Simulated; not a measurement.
# Ag4Ta2Se8K2, r2SCAN: a self-consistent calculation at fixed positions

Program: an electronic-structure code (development build), plane waves with its own PAW datasets. The cell is strained, with displaced atoms. It was generated, and needn't be a real material.

## Input

Lengths are in Å, energies in eV and positions fractional. Keys for the starting density, mixing and convergence are left out.

```yaml
crystal:
  lattice:
    - [-7.597423, 0.180994, -0.020797]
    - [0.015258, -0.074566, 5.605872]
    - [-0.212568, 9.189925, 2.679291]
  atoms:
    - { symbol: Ag, position: [0.745295, 0.81963, 0.213297] }
    - { symbol: Ag, position: [0.252508, 0.00618, 0.77946] }
    - { symbol: Ta, position: [0.774343, 0.30153, 0.199777] }
    - { symbol: Ta, position: [0.242248, 0.487417, 0.790427] }
    - { symbol: Se, position: [0.741061, 0.447666, 0.399976] }
    - { symbol: Se, position: [0.243581, 0.877027, 0.587655] }
    - { symbol: K, position: [0.756658, 0.845763, 0.64316] }
    - { symbol: K, position: [0.238821, 0.474082, 0.367557] }
    - { symbol: Se, position: [0.742248, 0.619318, 0.991049] }
    - { symbol: Se, position: [0.249603, 0.660377, 0.006582] }
    - { symbol: Ag, position: [0.998957, 0.369094, 0.010631] }
    - { symbol: Ag, position: [0.480562, 0.384569, 0.005293] }
    - { symbol: Se, position: [0.011656, 0.054813, 0.213487] }
    - { symbol: Se, position: [0.981018, 0.28567, 0.778731] }
    - { symbol: Se, position: [0.474559, 0.045235, 0.20456] }
    - { symbol: Se, position: [0.507862, 0.261056, 0.785492] }
kpoints:
  mp_grid: { grid: [3, 4, 2], shift: [0.0, 0.0, 0.0] }
magnetization:
  spin_polarized: false
scf:
  occupations: { method: fermi_dirac }
  lower_state_search: "off"
hamiltonian:
  pseudopotentials: { kind: paw }
  xc: r2scan
basis:
  ecutwfc: 500
```

## Result

- Free energy: -97219.2500 eV per cell, -6076.2031 eV per atom (its zero depends on the PAW datasets)
- Energy extrapolated to zero smearing: -97219.2499 eV per cell
- Valence electrons: 248
- k-points at the start of the run: 14
- Spin: not polarised

Electrons near each atom are the smooth valence density's integral over a sphere (radii in Å: Ag 1.40, Ta 1.40, Se 1.40, K 1.40). The spheres may overlap, only waves up to 11 Å⁻¹ are summed, and the values aren't ionic charges.

| Atom | Electrons |
|---|---|
| Ag 1 | 18.51 |
| Ag 2 | 18.69 |
| Ta 3 | 11.87 |
| Ta 4 | 11.56 |
| Se 5 | 15.37 |
| Se 6 | 15.43 |
| K 7 | 7.80 |
| K 8 | 7.80 |
| Se 9 | 15.55 |
| Se 10 | 15.40 |
| Ag 11 | 18.88 |
| Ag 12 | 18.72 |
| Se 13 | 15.61 |
| Se 14 | 15.39 |
| Se 15 | 15.29 |
| Se 16 | 15.38 |

Long-wave Fourier components of the smooth valence density, as its integral over the cell times exp(-iG·r), in electrons:

| h k l | d, Å | Re | Im |
|---|---|---|---|
| 0 0 1 | 9.217 | 58.6 | -1.49 |
| 1 0 0 | 7.591 | 1.59 | -3.14 |
| 1 0 1 | 6.001 | 49.3 | -1.07 |
| 1 0 -1 | 5.727 | -52.3 | 1.02 |
| 0 1 0 | 5.402 | -14.8 | -24.2 |
| 0 1 1 | 5.323 | -18.7 | -21.6 |
| 0 0 2 | 4.609 | -26.4 | -6.78 |
| 1 -1 0 | 4.440 | -3.93 | -16.2 |
| 1 1 1 | 4.378 | -3.08 | 11.2 |
| 1 1 0 | 4.364 | 1.33 | -22.0 |
| 1 -1 -1 | 4.339 | -4.96 | 18.2 |
| 0 1 -1 | 4.197 | -38.0 | -10.7 |
| 0 1 2 | 4.087 | -41.2 | -14.8 |
| 1 0 2 | 4.025 | 2.40 | -5.07 |

This state isn't known to be the ground state.
